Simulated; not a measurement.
# C4B4Nd2, a composed functional: a self-consistent calculation at fixed positions

Program: an electronic-structure code (development build), plane waves with its own PAW datasets. The cell is strained, with displaced atoms. It was generated, and needn't be a real material.

## Input

Lengths are in Å, energies in eV and positions fractional. Keys for the starting density, mixing and convergence are left out.

```yaml
crystal:
  lattice:
    - [5.467748, -0.035672, 0.052934]
    - [-0.035672, 5.461209, 0.045364]
    - [0.037041, 0.031744, 3.845487]
  atoms:
    - { symbol: C, position: [0.165739, 0.655407, 0.492295] }
    - { symbol: C, position: [0.343603, 0.164221, 0.507385] }
    - { symbol: C, position: [0.844474, 0.346782, 0.507804] }
    - { symbol: C, position: [0.657055, 0.840656, 0.497096] }
    - { symbol: B, position: [0.359767, 0.865522, 0.510205] }
    - { symbol: B, position: [0.129862, 0.360848, 0.499449] }
    - { symbol: B, position: [0.634212, 0.122135, 0.503314] }
    - { symbol: B, position: [0.858931, 0.634036, 0.492372] }
    - { symbol: Nd, position: [0.003564, 0.993378, 0.998583] }
    - { symbol: Nd, position: [0.496966, 0.497986, 0.004148] }
kpoints:
  mp_grid: { grid: [4, 4, 5], shift: [0.0, 0.0, 0.5] }
magnetization:
  spin_polarized: false
scf:
  occupations: { method: fermi_dirac }
  lower_state_search: "off"
hamiltonian:
  pseudopotentials: { kind: paw }
  xc: { exchange: { slater: 0.22, rpw86: 0.78 }, correlation: lyp }
basis:
  ecutwfc: 420
```

## Result

- Free energy: -16256.8337 eV per cell, -1625.6834 eV per atom (its zero depends on the PAW datasets)
- Energy extrapolated to zero smearing: -16256.3532 eV per cell
- Valence electrons: 56
- k-points at the start of the run: 42
- Spin: not polarised

Electrons near each atom are the smooth valence density's integral over a sphere (radii in Å: C 1.06, B 1.15, Nd 1.40). The spheres may overlap, only waves up to 11 Å⁻¹ are summed, and the values aren't ionic charges.

| Atom | Electrons |
|---|---|
| C 1 | 4.21 |
| C 2 | 4.22 |
| C 3 | 4.24 |
| C 4 | 4.28 |
| B 5 | 3.67 |
| B 6 | 3.71 |
| B 7 | 3.65 |
| B 8 | 3.64 |
| Nd 9 | 11.58 |
| Nd 10 | 11.57 |

Long-wave Fourier components of the smooth valence density, as its integral over the cell times exp(-iG·r), in electrons:

| h k l | d, Å | Re | Im |
|---|---|---|---|
| 1 0 0 | 5.467 | -0.10 | -0.51 |
| 0 1 0 | 5.460 | -0.11 | 0.36 |
| 1 -1 0 | 3.889 | 10.5 | -0.23 |
| 0 0 1 | 3.845 | -2.33 | 0.00 |
| 1 1 0 | 3.838 | 10.1 | 0.27 |
| 1 0 1 | 3.174 | 0.12 | -0.16 |
| 0 1 1 | 3.169 | 0.43 | 0.59 |
| 0 1 -1 | 3.119 | -0.26 | -0.25 |
| 1 0 -1 | 3.116 | 0.06 | -0.31 |
| 1 1 1 | 2.751 | 16.8 | 0.31 |
| 1 -1 1 | 2.737 | 16.3 | -0.72 |
| 2 0 0 | 2.733 | 7.01 | 0.07 |
| 1 -1 -1 | 2.732 | 16.1 | -0.35 |
| 0 2 0 | 2.730 | 7.29 | 0.71 |

This state isn't known to be the ground state.
